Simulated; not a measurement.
# ReO5YSr2, r2SCAN: a self-consistent calculation at fixed positions

Program: an electronic-structure code (development build), plane waves with its own PAW datasets. The cell is a crystal's, with a point defect. It was generated, and needn't be a real material.

## Input

Lengths are in Å, energies in eV and positions fractional. Keys for the starting density, mixing and convergence are left out.

```yaml
crystal:
  lattice:
    - [0.002522, 4.094338, 4.204055]
    - [4.133919, -0.003732, 4.210309]
    - [4.130042, 4.096714, 0.000145]
  atoms:
    - { symbol: Re, position: [0.032059, 0.974436, 0.992343] }
    - { symbol: O, position: [0.742788, 0.252677, 0.26282] }
    - { symbol: O, position: [0.230494, 0.737248, 0.263633] }
    - { symbol: O, position: [0.244353, 0.748797, 0.75572] }
    - { symbol: O, position: [0.739536, 0.26942, 0.73417] }
    - { symbol: O, position: [0.274034, 0.239723, 0.723347] }
    - { symbol: "Y", position: [0.475408, 0.503481, 0.51128] }
    - { symbol: Sr, position: [0.261238, 0.265713, 0.227008] }
    - { symbol: Sr, position: [0.759451, 0.769694, 0.73061] }
kpoints:
  mp_grid: { grid: [4, 4, 4], shift: [0.0, 0.0, 0.5] }
magnetization:
  spin_polarized: false
scf:
  occupations: { method: gaussian, width: 0.1731 }
  lower_state_search: "off"
hamiltonian:
  pseudopotentials: { kind: paw }
  xc: r2scan
basis:
  ecutwfc: 500
```

## Result

- Free energy: -24700.3984 eV per cell, -2744.4887 eV per atom (its zero depends on the PAW datasets)
- Energy extrapolated to zero smearing: -24700.3414 eV per cell
- Valence electrons: 76
- k-points at the start of the run: 32
- Spin: not polarised

Electrons near each atom are the smooth valence density's integral over a sphere (radii in Å: Re 1.40, O 0.95, Y 1.40, Sr 1.40). The spheres may overlap, only waves up to 11 Å⁻¹ are summed, and the values aren't ionic charges.

| Atom | Electrons |
|---|---|
| Re 1 | 13.73 |
| O 2 | 5.68 |
| O 3 | 5.79 |
| O 4 | 5.81 |
| O 5 | 5.70 |
| O 6 | 5.74 |
| Y 7 | 9.95 |
| Sr 8 | 7.96 |
| Sr 9 | 7.96 |

Long-wave Fourier components of the smooth valence density, as its integral over the cell times exp(-iG·r), in electrons:

| h k l | d, Å | Re | Im |
|---|---|---|---|
| 0 1 0 | 4.791 | 2.71 | -3.64 |
| 1 1 1 | 4.785 | 3.83 | -5.76 |
| 0 0 1 | 4.785 | 1.55 | 6.50 |
| 1 0 0 | 4.781 | 2.74 | -8.58 |
| 1 1 0 | 4.207 | 21.1 | 4.53 |
| 0 1 1 | 4.131 | 10.2 | 2.98 |
| 1 0 1 | 4.097 | 10.5 | -2.98 |
| 1 2 1 | 2.950 | 17.4 | 0.35 |
| 1 0 -1 | 2.945 | 17.3 | -1.15 |
| 0 1 -1 | 2.938 | 17.5 | 0.29 |
| 2 1 1 | 2.933 | 17.3 | -2.40 |
| 1 -1 0 | 2.909 | 8.02 | -3.82 |
| 1 1 2 | 2.909 | 8.54 | 2.28 |
| 1 2 0 | 2.529 | 0.04 | 4.36 |

This state isn't known to be the ground state.
